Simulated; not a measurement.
# Ir2Sn2Dy, revPBE: a self-consistent calculation at fixed positions

Program: an electronic-structure code (development build), plane waves with its own PAW datasets. The cell is a known structure type with other elements put in, then strained and with its atoms displaced. It was generated, and needn't be a real material.

## Input

Lengths are in Å, energies in eV and positions fractional. Keys for the starting density, mixing and convergence are left out.

```yaml
crystal:
  lattice:
    - [0.008971, 4.359229, -0.021413]
    - [4.248132, 0.008971, 0.008355]
    - [2.118236, 2.210539, -5.365428]
  atoms:
    - { symbol: Ir, position: [0.756691, 0.254076, 0.494463] }
    - { symbol: Ir, position: [0.272549, 0.741215, 0.501275] }
    - { symbol: Sn, position: [0.390345, 0.367277, 0.232968] }
    - { symbol: Sn, position: [0.619475, 0.638341, 0.751828] }
    - { symbol: Dy, position: [0.964605, 0.999552, 0.039217] }
kpoints:
  mp_grid: { grid: [5, 5, 4], shift: [0.5, 0.5, 0.5] }
magnetization:
  spin_polarized: false
scf:
  occupations: { method: fermi_dirac, width: 0.0155 }
  lower_state_search: "off"
hamiltonian:
  pseudopotentials: { kind: paw }
  xc: revpbe
basis:
  ecutwfc: 420
```

## Result

- Free energy: -46560.8694 eV per cell, -9312.1739 eV per atom (its zero depends on the PAW datasets)
- Energy extrapolated to zero smearing: -46560.8548 eV per cell
- Valence electrons: 82
- k-points at the start of the run: 50
- Spin: not polarised

Electrons near each atom are the smooth valence density's integral over a sphere (radii in Å: Ir 1.40, Sn 1.40, Dy 1.40). The spheres may overlap, only waves up to 11 Å⁻¹ are summed, and the values aren't ionic charges.

| Atom | Electrons |
|---|---|
| Ir 1 | 16.14 |
| Ir 2 | 16.13 |
| Sn 3 | 12.81 |
| Sn 4 | 12.82 |
| Dy 5 | 17.88 |

Long-wave Fourier components of the smooth valence density, as its integral over the cell times exp(-iG·r), in electrons:

| h k l | d, Å | Re | Im |
|---|---|---|---|
| 0 0 1 | 5.359 | -10.9 | -4.44 |
| 1 0 1 | 4.052 | 2.71 | -0.72 |
| 1 0 0 | 4.024 | -1.69 | 3.92 |
| 0 1 0 | 3.954 | 0.81 | 0.24 |
| 0 1 1 | 3.944 | -0.77 | -4.07 |
| 1 1 1 | 3.049 | 9.06 | 1.02 |
| 1 -1 0 | 3.036 | 8.77 | 4.74 |
| 1 0 2 | 2.776 | 19.9 | -2.42 |
| 1 0 -1 | 2.750 | 20.3 | 4.60 |
| 0 1 -1 | 2.740 | 23.2 | 2.22 |
| 0 1 2 | 2.729 | 18.8 | -4.91 |
| 0 0 2 | 2.679 | 13.1 | -6.43 |
| 1 1 2 | 2.655 | 30.2 | -3.84 |
| 1 -1 1 | 2.652 | 27.7 | -1.95 |

This state isn't known to be the ground state.
